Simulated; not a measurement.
# Ga2Pt2, r2SCAN: a self-consistent calculation at fixed positions

Program: an electronic-structure code (development build), plane waves with its own PAW datasets. The cell is a known structure type with other elements put in, then strained and with its atoms displaced. It was generated, and needn't be a real material.

## Input

Lengths are in Å, energies in eV and positions fractional. Keys for the starting density, mixing and convergence are left out.

```yaml
crystal:
  lattice:
    - [0.021475, 3.420694, -0.004073]
    - [2.943335, -1.691742, 0.050292]
    - [-1.06532, 1.711006, -5.785776]
  atoms:
    - { symbol: Ga, position: [0.601088, 0.909173, 0.70331] }
    - { symbol: Ga, position: [0.398448, 0.112494, 0.297931] }
    - { symbol: Pt, position: [0.868876, 0.603424, 0.878442] }
    - { symbol: Pt, position: [0.124852, 0.374274, 0.117459] }
kpoints:
  mp_grid: { grid: [6, 6, 3], shift: [0.5, 0.5, 0.0] }
magnetization:
  spin_polarized: false
scf:
  occupations: { method: fermi_dirac }
  lower_state_search: "off"
hamiltonian:
  pseudopotentials: { kind: paw }
  xc: r2scan
basis:
  ecutwfc: 500
```

## Result

- Free energy: -32650.4777 eV per cell, -8162.6194 eV per atom (its zero depends on the PAW datasets)
- Energy extrapolated to zero smearing: -32650.4563 eV per cell
- Valence electrons: 62
- k-points at the start of the run: 54
- Spin: not polarised

Electrons near each atom are the smooth valence density's integral over a sphere (radii in Å: Ga 1.40, Pt 1.40). The spheres may overlap, only waves up to 11 Å⁻¹ are summed, and the values aren't ionic charges.

| Atom | Electrons |
|---|---|
| Ga 1 | 13.06 |
| Ga 2 | 12.93 |
| Pt 3 | 18.08 |
| Pt 4 | 18.00 |

Long-wave Fourier components of the smooth valence density, as its integral over the cell times exp(-iG·r), in electrons:

| h k l | d, Å | Re | Im |
|---|---|---|---|
| 0 0 1 | 5.765 | 16.0 | 0.32 |
| 1 0 0 | 2.940 | 0.51 | 0.28 |
| 1 -1 1 | 2.911 | -0.96 | -1.50 |
| 0 1 0 | 2.895 | -1.69 | -2.11 |
| 0 0 2 | 2.883 | -13.6 | 0.15 |
| 0 1 -1 | 2.822 | 3.90 | -0.49 |
| 1 0 1 | 2.802 | -5.62 | 0.02 |
| 1 -1 0 | 2.771 | -6.10 | -0.30 |
| 1 0 -1 | 2.468 | 30.5 | 0.19 |
| 1 -1 2 | 2.454 | 29.8 | 0.33 |
| 0 1 1 | 2.403 | -29.6 | -0.51 |
| 0 1 -2 | 2.282 | -5.63 | 1.37 |
| 1 0 2 | 2.241 | 4.71 | -0.57 |
| 1 -1 -1 | 2.222 | 4.05 | 1.81 |

This state isn't known to be the ground state.
